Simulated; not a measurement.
# Sm3Pd3Tl3, PBE: a self-consistent calculation at fixed positions

Program: an electronic-structure code (development build), plane waves with its own PAW datasets. The cell is strained, with displaced atoms. It was generated, and needn't be a real material.

## Input

Lengths are in Å, energies in eV and positions fractional. Keys for the starting density, mixing and convergence are left out.

```yaml
crystal:
  lattice:
    - [7.900607, -0.017979, 0.113059]
    - [-3.965874, 6.925345, -0.15277]
    - [0.055782, -0.05483, 3.904572]
  atoms:
    - { symbol: Sm, position: [0.569243, 0.000191, 0.443128] }
    - { symbol: Sm, position: [0.419695, 0.448239, 0.458933] }
    - { symbol: Sm, position: [0.001517, 0.609136, 0.496414] }
    - { symbol: Pd, position: [0.021863, 0.995575, 0.551782] }
    - { symbol: Tl, position: [0.265067, 0.034543, 0.997287] }
    - { symbol: Tl, position: [0.726011, 0.763722, 0.957214] }
    - { symbol: Tl, position: [0.992325, 0.263442, 0.012678] }
    - { symbol: Pd, position: [0.33779, 0.643186, 0.035341] }
    - { symbol: Pd, position: [0.655774, 0.304874, 0.024115] }
kpoints:
  mp_grid: { grid: [3, 3, 5], shift: [0.5, 0.5, 0.0] }
magnetization:
  spin_polarized: false
scf:
  occupations: { method: fermi_dirac }
  lower_state_search: "off"
hamiltonian:
  pseudopotentials: { kind: paw }
  xc: pbe
basis:
  ecutwfc: 420
```

## Result

- Free energy: -79975.4960 eV per cell, -8886.1662 eV per atom (its zero depends on the PAW datasets)
- Energy extrapolated to zero smearing: -79974.2703 eV per cell
- Valence electrons: 141
- k-points at the start of the run: 23
- Spin: not polarised

Electrons near each atom are the smooth valence density's integral over a sphere (radii in Å: Sm 1.40, Pd 1.40, Tl 1.40). The spheres may overlap, only waves up to 11 Å⁻¹ are summed, and the values aren't ionic charges.

| Atom | Electrons |
|---|---|
| Sm 1 | 13.74 |
| Sm 2 | 13.79 |
| Sm 3 | 13.66 |
| Pd 4 | 17.39 |
| Tl 5 | 11.50 |
| Tl 6 | 11.45 |
| Tl 7 | 11.38 |
| Pd 8 | 17.41 |
| Pd 9 | 17.31 |

Long-wave Fourier components of the smooth valence density, as its integral over the cell times exp(-iG·r), in electrons:

| h k l | d, Å | Re | Im |
|---|---|---|---|
| 0 1 0 | 6.914 | 1.77 | -0.27 |
| 1 -1 0 | 6.870 | 2.04 | 1.78 |
| 1 0 0 | 6.847 | -3.83 | -3.13 |
| 1 -2 0 | 3.988 | 19.0 | -13.2 |
| 1 1 0 | 3.974 | 18.5 | 5.22 |
| 2 -1 0 | 3.949 | 17.2 | -12.7 |
| 0 0 1 | 3.902 | 8.82 | -5.73 |
| 0 2 0 | 3.457 | 11.1 | -7.97 |
| 1 -1 1 | 3.451 | -6.11 | 15.1 |
| 0 1 -1 | 3.440 | -6.16 | -13.7 |
| 2 -2 0 | 3.435 | 7.76 | 4.97 |
| 2 0 0 | 3.423 | 15.5 | -3.41 |
| 1 0 1 | 3.406 | -14.9 | 13.1 |
| 1 0 -1 | 3.374 | -11.0 | -8.29 |

This state isn't known to be the ground state.
